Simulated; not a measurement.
# SbPb2, PBE: a self-consistent calculation at fixed positions

Program: an electronic-structure code (development build), plane waves with its own PAW datasets. The cell is a known structure type with other elements put in, then strained and with its atoms displaced. It was generated, and needn't be a real material.

## Input

Lengths are in Å, energies in eV and positions fractional. Keys for the starting density, mixing and convergence are left out.

```yaml
crystal:
  lattice:
    - [-0.000396, 3.725155, 3.866381]
    - [3.839667, -0.034158, 3.900143]
    - [3.84475, 3.764, -0.039241]
  atoms:
    - { symbol: Sb, position: [0.968708, 0.055662, 0.98684] }
    - { symbol: Pb, position: [0.25096, 0.274238, 0.228224] }
    - { symbol: Pb, position: [0.769466, 0.752484, 0.728283] }
kpoints:
  mp_grid: { grid: [4, 4, 4], shift: [0.5, 0.0, 0.5] }
magnetization:
  spin_polarized: false
scf:
  occupations: { method: fermi_dirac }
  lower_state_search: "off"
hamiltonian:
  pseudopotentials: { kind: paw }
  xc: pbe
basis:
  ecutwfc: 420
```

## Result

- Free energy: -30296.9306 eV per cell, -10098.9769 eV per atom (its zero depends on the PAW datasets)
- Energy extrapolated to zero smearing: -30296.8835 eV per cell
- Valence electrons: 43
- k-points at the start of the run: 32
- Spin: not polarised

Electrons near each atom are the smooth valence density's integral over a sphere (radii in Å: Sb 1.40, Pb 1.40). The spheres may overlap, only waves up to 11 Å⁻¹ are summed, and the values aren't ionic charges.

| Atom | Electrons |
|---|---|
| Sb 1 | 13.01 |
| Pb 2 | 11.91 |
| Pb 3 | 11.91 |

Long-wave Fourier components of the smooth valence density, as its integral over the cell times exp(-iG·r), in electrons:

| h k l | d, Å | Re | Im |
|---|---|---|---|
| 0 0 1 | 4.460 | 11.4 | 0.94 |
| 0 1 0 | 4.452 | 9.40 | -3.81 |
| 1 0 0 | 4.399 | 12.4 | 2.15 |
| 1 1 1 | 4.399 | 11.6 | -0.81 |
| 1 1 0 | 3.902 | -7.91 | 1.12 |
| 0 1 1 | 3.842 | -8.18 | -3.75 |
| 1 0 1 | 3.761 | -8.07 | 1.55 |
| 1 0 -1 | 2.740 | 21.3 | -1.75 |
| 1 2 1 | 2.736 | 20.8 | -4.61 |
| 0 1 -1 | 2.734 | 20.5 | -6.35 |
| 1 1 2 | 2.689 | 21.1 | 1.74 |
| 1 -1 0 | 2.686 | 19.9 | 4.44 |
| 2 1 1 | 2.683 | 21.0 | 0.02 |
| 1 1 -1 | 2.356 | 6.67 | -1.61 |

This state isn't known to be the ground state.
